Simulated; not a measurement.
# Au4Pb2O4, LDA: a self-consistent calculation at fixed positions

Program: an electronic-structure code (development build), plane waves with its own PAW datasets. The cell is a known structure type with other elements put in, then strained and with its atoms displaced. It was generated, and needn't be a real material.

## Input

Lengths are in Å, energies in eV and positions fractional. Keys for the starting density, mixing and convergence are left out.

```yaml
crystal:
  lattice:
    - [4.223723, 4.324415, 0.027789]
    - [4.184542, -4.28555, 0.002645]
    - [4.148534, 0.005826, -4.529515]
  atoms:
    - { symbol: Au, position: [0.003698, 0.997822, 0.995006] }
    - { symbol: Au, position: [0.982809, 0.966131, 0.50901] }
    - { symbol: Pb, position: [0.39996, 0.626627, 0.728077] }
    - { symbol: Pb, position: [0.622603, 0.356454, 0.256779] }
    - { symbol: O, position: [0.35685, 0.995825, 0.79702] }
    - { symbol: O, position: [0.008949, 0.654084, 0.712128] }
    - { symbol: O, position: [0.628046, 0.013616, 0.212706] }
    - { symbol: O, position: [0.987353, 0.346431, 0.28707] }
    - { symbol: Au, position: [0.508265, 0.987852, 0.994398] }
    - { symbol: Au, position: [0.016797, 0.513714, 0.48531] }
kpoints:
  mp_grid: { grid: [4, 4, 4], shift: [0.0, 0.0, 0.5] }
magnetization:
  spin_polarized: false
scf:
  occupations: { method: fermi_dirac, width: 0.0644 }
  lower_state_search: "off"
hamiltonian:
  pseudopotentials: { kind: paw }
  xc: lda
basis:
  ecutwfc: 420
```

## Result

- Free energy: -76877.6033 eV per cell, -7687.7603 eV per atom (its zero depends on the PAW datasets)
- Energy extrapolated to zero smearing: -76877.6026 eV per cell
- Valence electrons: 128
- k-points at the start of the run: 32
- Spin: not polarised

Electrons near each atom are the smooth valence density's integral over a sphere (radii in Å: Au 1.40, Pb 1.40, O 0.95). The spheres may overlap, only waves up to 11 Å⁻¹ are summed, and the values aren't ionic charges.

| Atom | Electrons |
|---|---|
| Au 1 | 18.14 |
| Au 2 | 18.51 |
| Pb 3 | 11.85 |
| Pb 4 | 11.97 |
| O 5 | 5.83 |
| O 6 | 5.88 |
| O 7 | 5.77 |
| O 8 | 5.67 |
| Au 9 | 18.58 |
| Au 10 | 18.22 |

Long-wave Fourier components of the smooth valence density, as its integral over the cell times exp(-iG·r), in electrons:

| h k l | d, Å | Re | Im |
|---|---|---|---|
| 1 0 0 | 5.068 | 18.7 | 1.47 |
| 0 1 0 | 5.017 | 21.6 | 5.01 |
| 1 0 1 | 4.997 | -12.1 | -0.49 |
| 0 1 1 | 4.984 | 12.0 | -1.46 |
| 0 0 1 | 4.544 | -1.45 | 0.26 |
| 1 -1 0 | 4.305 | -13.1 | -0.60 |
| 1 1 1 | 4.204 | 0.40 | -5.98 |
| 1 -1 -1 | 3.134 | 2.06 | -3.15 |
| 1 -1 1 | 3.116 | -2.66 | 5.37 |
| 1 1 0 | 3.110 | 4.73 | 5.26 |
| 1 1 2 | 3.062 | -0.01 | 0.62 |
| 2 0 1 | 3.021 | -24.1 | -0.70 |
| 0 2 1 | 2.994 | 25.2 | 1.68 |
| 1 0 -1 | 2.725 | -38.0 | 0.95 |

This state isn't known to be the ground state.
